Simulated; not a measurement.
# Be2, a composed functional: a self-consistent calculation at fixed positions

Program: an electronic-structure code (development build), plane waves with its own PAW datasets. The cell matches entry 9012014 of the Crystallography Open Database, at 1.020 times its volume per atom.

## Input

Lengths are in Å, energies in eV and positions fractional. Keys for the starting density, mixing and convergence are left out.

```yaml
crystal:
  lattice:
    - [2.30858778, 0.0, 0.0]
    - [-1.15429389, 1.99929621, 0.0]
    - [0.0, 0.0, 3.61710967]
  atoms:
    - { symbol: Be, position: [0.33333, 0.66667, 0.25] }
    - { symbol: Be, position: [0.66666, 0.33333, 0.75] }
kpoints:
  mp_grid: { grid: [9, 9, 5], shift: [0.0, 0.0, 0.5] }
magnetization:
  spin_polarized: false
scf:
  occupations: { method: gaussian, width: 0.0932 }
  lower_state_search: "off"
hamiltonian:
  pseudopotentials: { kind: paw }
  xc: { exchange: b88, correlation: vwn5 }
basis:
  ecutwfc: 420
```

## Result

- Free energy: -192.3794 eV per cell, -96.1897 eV per atom (its zero depends on the PAW datasets)
- Energy extrapolated to zero smearing: -192.3787 eV per cell
- Valence electrons: 4
- k-points at the start of the run: 36
- Spin: not polarised

Electrons near each atom are the smooth valence density's integral over a sphere (radii in Å: Be 1.31). The spheres may overlap, only waves up to 11 Å⁻¹ are summed, and the values aren't ionic charges.

| Atom | Electrons |
|---|---|
| Be 1 | 2.27 |
| Be 2 | 2.27 |

Long-wave Fourier components of the smooth valence density, as its integral over the cell times exp(-iG·r), in electrons:

| h k l | d, Å | Re | Im |
|---|---|---|---|
| 0 1 0 | 1.999 | -0.11 | 0.00 |
| 1 0 0 | 1.999 | -0.11 | 0.00 |
| 1 -1 0 | 1.999 | -0.11 | 0.00 |
| 0 0 2 | 1.809 | 0.05 | 0.00 |
| 1 0 1 | 1.750 | 0.09 | 0.00 |
| 1 0 -1 | 1.750 | -0.09 | 0.00 |
| 1 -1 1 | 1.750 | -0.09 | 0.00 |
| 1 -1 -1 | 1.750 | 0.09 | 0.00 |
| 0 1 1 | 1.750 | -0.09 | 0.00 |
| 0 1 -1 | 1.750 | 0.09 | 0.00 |
| 0 1 2 | 1.341 | -0.04 | 0.00 |
| 0 1 -2 | 1.341 | -0.04 | 0.00 |
| 1 0 2 | 1.341 | -0.04 | 0.00 |
| 1 0 -2 | 1.341 | -0.04 | 0.00 |

This state isn't known to be the ground state.
